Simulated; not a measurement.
# Sr4OSb2, PBE with spin-orbit coupling: a self-consistent calculation at fixed positions

Program: an electronic-structure code (development build), plane waves with its own PAW datasets. The cell is a known structure type with other elements put in, then strained and with its atoms displaced. It was generated, and needn't be a real material.

## Input

Lengths are in Å, energies in eV and positions fractional. Keys for the starting density, mixing and convergence are left out.

```yaml
crystal:
  lattice:
    - [0.004751, 4.779512, 0.047453]
    - [4.924082, 0.004751, -0.035456]
    - [2.526602, 2.308902, -8.415256]
  atoms:
    - { symbol: Sr, position: [0.358911, 0.323647, 0.325513] }
    - { symbol: Sr, position: [0.685779, 0.656757, 0.651721] }
    - { symbol: O, position: [0.508869, 0.513978, 0.005262] }
    - { symbol: Sb, position: [0.142197, 0.099919, 0.736348] }
    - { symbol: Sb, position: [0.87273, 0.835543, 0.288897] }
    - { symbol: Sr, position: [0.492989, 0.984118, 0.983269] }
    - { symbol: Sr, position: [0.009511, 0.45921, 0.022534] }
kpoints:
  mp_grid: { grid: [4, 4, 2], shift: [0.5, 0.0, 0.0] }
magnetization:
  noncollinear: true
  spin_orbit: true
scf:
  occupations: { method: methfessel_paxton, width: 0.0164 }
hamiltonian:
  pseudopotentials: { kind: paw_fr }
  xc: pbe
basis:
  ecutwfc: 420
```

## Result

- Free energy: -27728.4713 eV per cell, -3961.2102 eV per atom (its zero depends on the PAW datasets)
- Energy extrapolated to zero smearing: -27728.4713 eV per cell
- Valence electrons: 76
- k-points at the start of the run: 16
- Spin: spinor wavefunctions, with every site's spin moment under 0.01 μB

Electrons near each atom are the smooth valence density's integral over a sphere (radii in Å: Sr 1.40, O 0.95, Sb 1.40). The spheres may overlap, only waves up to 11 Å⁻¹ are summed, and the values aren't ionic charges.

| Atom | Electrons |
|---|---|
| Sr 1 | 8.02 |
| Sr 2 | 8.02 |
| O 3 | 5.66 |
| Sb 4 | 13.27 |
| Sb 5 | 13.29 |
| Sr 6 | 8.23 |
| Sr 7 | 8.20 |

Long-wave Fourier components of the smooth valence density, as the integral over the cell of the density times exp(-iG·r), in electrons:

| h k l | d, Å | Re | Im |
|---|---|---|---|
| 0 0 1 | 8.419 | 9.68 | -0.78 |
| 0 1 1 | 4.745 | 2.65 | 2.26 |
| 0 1 0 | 4.707 | 3.73 | 2.28 |
| 1 0 0 | 4.621 | 3.31 | -0.17 |
| 1 0 1 | 4.574 | 3.05 | -3.34 |
| 0 0 2 | 4.210 | -9.23 | 1.75 |
| 0 1 2 | 3.728 | -12.6 | 4.25 |
| 0 1 -1 | 3.675 | -10.1 | -6.96 |
| 1 0 -1 | 3.675 | -11.7 | -2.06 |
| 1 0 2 | 3.603 | -11.5 | 1.02 |
| 1 1 1 | 3.433 | 24.7 | -1.06 |
| 1 -1 0 | 3.425 | 24.2 | -4.90 |
| 1 -1 -1 | 3.200 | -13.2 | 3.91 |
| 1 1 0 | 3.183 | -11.8 | -2.30 |

This state isn't known to be the ground state.
